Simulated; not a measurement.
# Ni2O4, PBEsol: a self-consistent calculation at fixed positions

Program: an electronic-structure code (development build), plane waves with its own PAW datasets. The cell is a known structure type with other elements put in, at an estimated volume. It was generated, and needn't be a real material.

## Input

Lengths are in Å, energies in eV and positions fractional. Keys for the starting density, mixing and convergence are left out.

```yaml
crystal:
  lattice:
    - [2.339459, 4.678918, 2.339459]
    - [2.339459, 0.0, 2.339459]
    - [-2.339459, 0.0, 2.339459]
  atoms:
    - { symbol: Ni, position: [0.0, 0.0, 0.0], spin: 2.0 }
    - { symbol: Ni, position: [0.5, 0.0, 0.5], spin: 2.0 }
    - { symbol: O, position: [0.25, 0.25, 0.0], spin: 0.0 }
    - { symbol: O, position: [0.75, 0.25, 0.5], spin: 0.0 }
    - { symbol: O, position: [0.25, 0.75, 0.5], spin: 0.0 }
    - { symbol: O, position: [0.75, 0.75, 0.0], spin: 0.0 }
kpoints:
  mp_grid: { grid: [4, 7, 5], shift: [0.0, 0.5, 0.5] }
magnetization:
  spin_polarized: true
scf:
  occupations: { method: gaussian, width: 0.2498 }
hamiltonian:
  pseudopotentials: { kind: paw }
  xc: pbesol
basis:
  ecutwfc: 420
```

## Result

- Free energy: -13845.0083 eV per cell, -2307.5014 eV per atom (its zero depends on the PAW datasets)
- Energy extrapolated to zero smearing: -13844.9326 eV per cell
- Valence electrons: 60
- k-points at the start of the run: 45
- Spin: collinear, with every site's spin moment under 0.01 μB

Electrons near each atom are the smooth valence density's integral over a sphere (radii in Å: Ni 1.38, O 0.95). The spheres may overlap, only waves up to 11 Å⁻¹ are summed, and the values aren't ionic charges.

| Atom | Electrons |
|---|---|
| Ni 1 | 18.20 |
| Ni 2 | 18.20 |
| O 3 | 5.55 |
| O 4 | 5.55 |
| O 5 | 5.55 |
| O 6 | 5.55 |

Long-wave Fourier components of the smooth valence density, as the integral over the cell of the density times exp(-iG·r), in electrons:

| h k l | d, Å | Re | Im |
|---|---|---|---|
| 0 1 0 | 2.701 | 25.5 | 0.00 |
| 1 0 1 | 2.701 | 25.5 | 0.00 |
| 1 0 -1 | 2.701 | 25.5 | 0.00 |
| 2 1 0 | 2.701 | 25.5 | 0.00 |
| 1 1 1 | 2.340 | 9.18 | 0.00 |
| 1 1 -1 | 2.340 | 9.18 | 0.00 |
| 2 0 0 | 2.340 | 9.18 | 0.00 |
| 0 0 2 | 1.654 | 26.1 | 0.00 |
| 1 -1 1 | 1.654 | 26.1 | 0.00 |
| 1 -1 -1 | 1.654 | 26.1 | 0.00 |
| 2 2 0 | 1.654 | 26.1 | 0.00 |
| 3 1 1 | 1.654 | 26.1 | 0.00 |
| 3 1 -1 | 1.654 | 26.1 | 0.00 |
| 0 1 2 | 1.411 | 14.3 | 0.00 |

This state isn't known to be the ground state.
